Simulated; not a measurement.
# LuKSe2, a composed functional: a self-consistent calculation at fixed positions

Program: an electronic-structure code (development build), plane waves with its own PAW datasets. The cell is a known structure type with other elements put in, at an estimated volume. It was generated, and needn't be a real material.

## Input

Lengths are in Å, energies in eV and positions fractional. Keys for the starting density, mixing and convergence are left out.

```yaml
crystal:
  lattice:
    - [4.087364, 0.0, 0.0]
    - [-2.043682, 3.539767, 0.0]
    - [-2.043682, 1.179922, 7.545767]
  atoms:
    - { symbol: Lu, position: [0.5, 0.5, 0.5] }
    - { symbol: K, position: [0.0, 0.0, 0.0] }
    - { symbol: Se, position: [0.23369, 0.76631, 0.70107] }
    - { symbol: Se, position: [0.76631, 0.23369, 0.29893] }
kpoints:
  mp_grid: { grid: [5, 5, 3], shift: [0.0, 0.0, 0.0] }
magnetization:
  spin_polarized: false
scf:
  occupations: { method: tetrahedron }
  lower_state_search: "off"
hamiltonian:
  pseudopotentials: { kind: paw }
  xc: { exchange: { rpw86: 0.35, b88: 0.65 }, correlation: pbe }
basis:
  ecutwfc: 420
```

## Result

- Free energy: -27309.4800 eV per cell, -6827.3700 eV per atom (its zero depends on the PAW datasets)
- Valence electrons: 66
- k-points at the start of the run: 24
- Spin: not polarised

Electrons near each atom are the smooth valence density's integral over a sphere (radii in Å: Lu 1.40, K 1.40, Se 1.40). The spheres may overlap, only waves up to 11 Å⁻¹ are summed, and the values aren't ionic charges.

| Atom | Electrons |
|---|---|
| Lu 1 | 22.80 |
| K 2 | 7.87 |
| Se 3 | 15.17 |
| Se 4 | 15.17 |

Long-wave Fourier components of the smooth valence density, as its integral over the cell times exp(-iG·r), in electrons:

| h k l | d, Å | Re | Im |
|---|---|---|---|
| 0 0 1 | 7.546 | -24.3 | 0.00 |
| 0 0 2 | 3.773 | 4.78 | 0.00 |
| 0 1 0 | 3.497 | -10.4 | 0.00 |
| 1 0 0 | 3.497 | -10.4 | 0.00 |
| 1 -1 -1 | 3.497 | -10.4 | 0.00 |
| 1 0 -1 | 3.378 | 0.76 | 0.00 |
| 1 -1 0 | 3.378 | 0.76 | 0.00 |
| 0 1 1 | 3.378 | 0.76 | 0.00 |
| 0 1 -1 | 3.001 | 42.3 | 0.00 |
| 1 0 1 | 3.001 | 42.3 | 0.00 |
| 1 -1 -2 | 3.001 | 42.3 | 0.00 |
| 1 -1 1 | 2.789 | -1.50 | 0.00 |
| 0 1 2 | 2.789 | -1.50 | 0.00 |
| 1 0 -2 | 2.789 | -1.50 | 0.00 |

This state isn't known to be the ground state.
